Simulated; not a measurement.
# Mo4Zr2, PBE: a self-consistent calculation at fixed positions

Program: an electronic-structure code (development build), plane waves with its own PAW datasets. The cell is a known structure type with other elements put in, at an estimated volume. It was generated, and needn't be a real material.

## Input

Lengths are in Å, energies in eV and positions fractional. Keys for the starting density, mixing and convergence are left out.

```yaml
crystal:
  lattice:
    - [0.0, 3.694675, 3.694675]
    - [3.694675, 0.0, 3.694675]
    - [3.694675, 3.694675, 0.0]
  atoms:
    - { symbol: Mo, position: [0.625, 0.625, 0.625] }
    - { symbol: Mo, position: [0.125, 0.625, 0.625] }
    - { symbol: Mo, position: [0.625, 0.625, 0.125] }
    - { symbol: Mo, position: [0.625, 0.125, 0.625] }
    - { symbol: Zr, position: [0.0, 0.0, 0.0] }
    - { symbol: Zr, position: [0.25, 0.25, 0.25] }
kpoints:
  mp_grid: { grid: [4, 4, 4], shift: [0.0, 0.0, 0.0] }
magnetization:
  spin_polarized: false
scf:
  occupations: { method: fermi_dirac }
  lower_state_search: "off"
hamiltonian:
  pseudopotentials: { kind: paw }
  xc: pbe
basis:
  ecutwfc: 420
```

## Result

- Free energy: -28192.1662 eV per cell, -4698.6944 eV per atom (its zero depends on the PAW datasets)
- Energy extrapolated to zero smearing: -28192.1297 eV per cell
- Valence electrons: 80
- k-points at the start of the run: 8
- Spin: not polarised

Electrons near each atom are the smooth valence density's integral over a sphere (radii in Å: Mo 1.40, Zr 1.40). The spheres may overlap, only waves up to 11 Å⁻¹ are summed, and the values aren't ionic charges.

| Atom | Electrons |
|---|---|
| Mo 1 | 13.10 |
| Mo 2 | 13.10 |
| Mo 3 | 13.10 |
| Mo 4 | 13.10 |
| Zr 5 | 10.15 |
| Zr 6 | 10.15 |

Long-wave Fourier components of the smooth valence density, as its integral over the cell times exp(-iG·r), in electrons:

| h k l | d, Å | Re | Im |
|---|---|---|---|
| 1 1 1 | 4.266 | -6.30 | -6.30 |
| 0 1 0 | 4.266 | -6.30 | 6.30 |
| 1 0 0 | 4.266 | -6.30 | 6.30 |
| 0 0 1 | 4.266 | -6.30 | 6.30 |
| 0 1 -1 | 2.612 | 9.89 | 0.00 |
| 1 0 -1 | 2.612 | 9.89 | 0.00 |
| 1 1 2 | 2.612 | 9.89 | 0.00 |
| 1 2 1 | 2.612 | 9.89 | 0.00 |
| 1 -1 0 | 2.612 | 9.89 | 0.00 |
| 2 1 1 | 2.612 | 9.89 | 0.00 |
| 0 1 2 | 2.228 | 11.2 | 11.2 |
| 0 2 1 | 2.228 | 11.2 | 11.2 |
| 1 0 2 | 2.228 | 11.2 | 11.2 |
| 1 2 2 | 2.228 | 11.2 | -11.2 |

This state isn't known to be the ground state.
